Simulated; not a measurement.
# SBa, revPBE0: a self-consistent calculation at fixed positions

Program: an electronic-structure code (development build), plane waves with its own PAW datasets. The cell is a known structure type with other elements put in, at an estimated volume. It was generated, and needn't be a real material.

## Input

Lengths are in Å, energies in eV and positions fractional. Keys for the starting density, mixing and convergence are left out.

```yaml
crystal:
  lattice:
    - [0.0, 3.12316, 3.12316]
    - [3.12316, 0.0, 3.12316]
    - [3.12316, 3.12316, 0.0]
  atoms:
    - { symbol: S, position: [0.0, 0.0, 0.0] }
    - { symbol: Ba, position: [0.5, 0.5, 0.5] }
kpoints:
  mp_grid: { grid: [3, 3, 3], shift: [0, 0, 0] }
magnetization:
  spin_polarized: false
scf:
  occupations: { method: fermi_dirac }
hamiltonian:
  pseudopotentials: { kind: paw }
  xc: revpbe0
basis:
  ecutwfc: 420
```

## Result

The hybrid ran on the mesh above. Its free energy and density were then corrected to a 5×5×5 mesh, by adding the change that a revPBE run showed between the two meshes.

- Free energy: -6867.5629 eV per cell, -3433.7815 eV per atom (its zero depends on the PAW datasets)
- Valence electrons: 16
- k-points at the start of the run: 4
- Spin: not polarised

Electrons near each atom are the smooth valence density's integral over a sphere (radii in Å: S 1.32, Ba 1.40). The spheres may overlap, only waves up to 11 Å⁻¹ are summed, and the values aren't ionic charges.

| Atom | Electrons |
|---|---|
| S 1 | 5.40 |
| Ba 2 | 7.38 |

Long-wave Fourier components of the smooth valence density, as its integral over the cell times exp(-iG·r), in electrons:

| h k l | d, Å | Re | Im |
|---|---|---|---|
| 0 1 0 | 3.606 | -1.01 | 0.00 |
| 1 0 0 | 3.606 | -1.01 | 0.00 |
| 0 0 1 | 3.606 | -1.01 | 0.00 |
| 1 1 1 | 3.606 | -1.01 | 0.00 |
| 0 1 1 | 3.123 | 6.66 | 0.00 |
| 1 0 1 | 3.123 | 6.66 | 0.00 |
| 1 1 0 | 3.123 | 6.66 | 0.00 |
| 0 1 -1 | 2.208 | 2.67 | 0.00 |
| 1 0 -1 | 2.208 | 2.67 | 0.00 |
| 1 1 2 | 2.208 | 2.67 | 0.00 |
| 1 2 1 | 2.208 | 2.67 | 0.00 |
| 1 -1 0 | 2.208 | 2.67 | 0.00 |
| 2 1 1 | 2.208 | 2.67 | 0.00 |
| 0 2 1 | 1.883 | -0.18 | 0.00 |

This state isn't known to be the ground state.
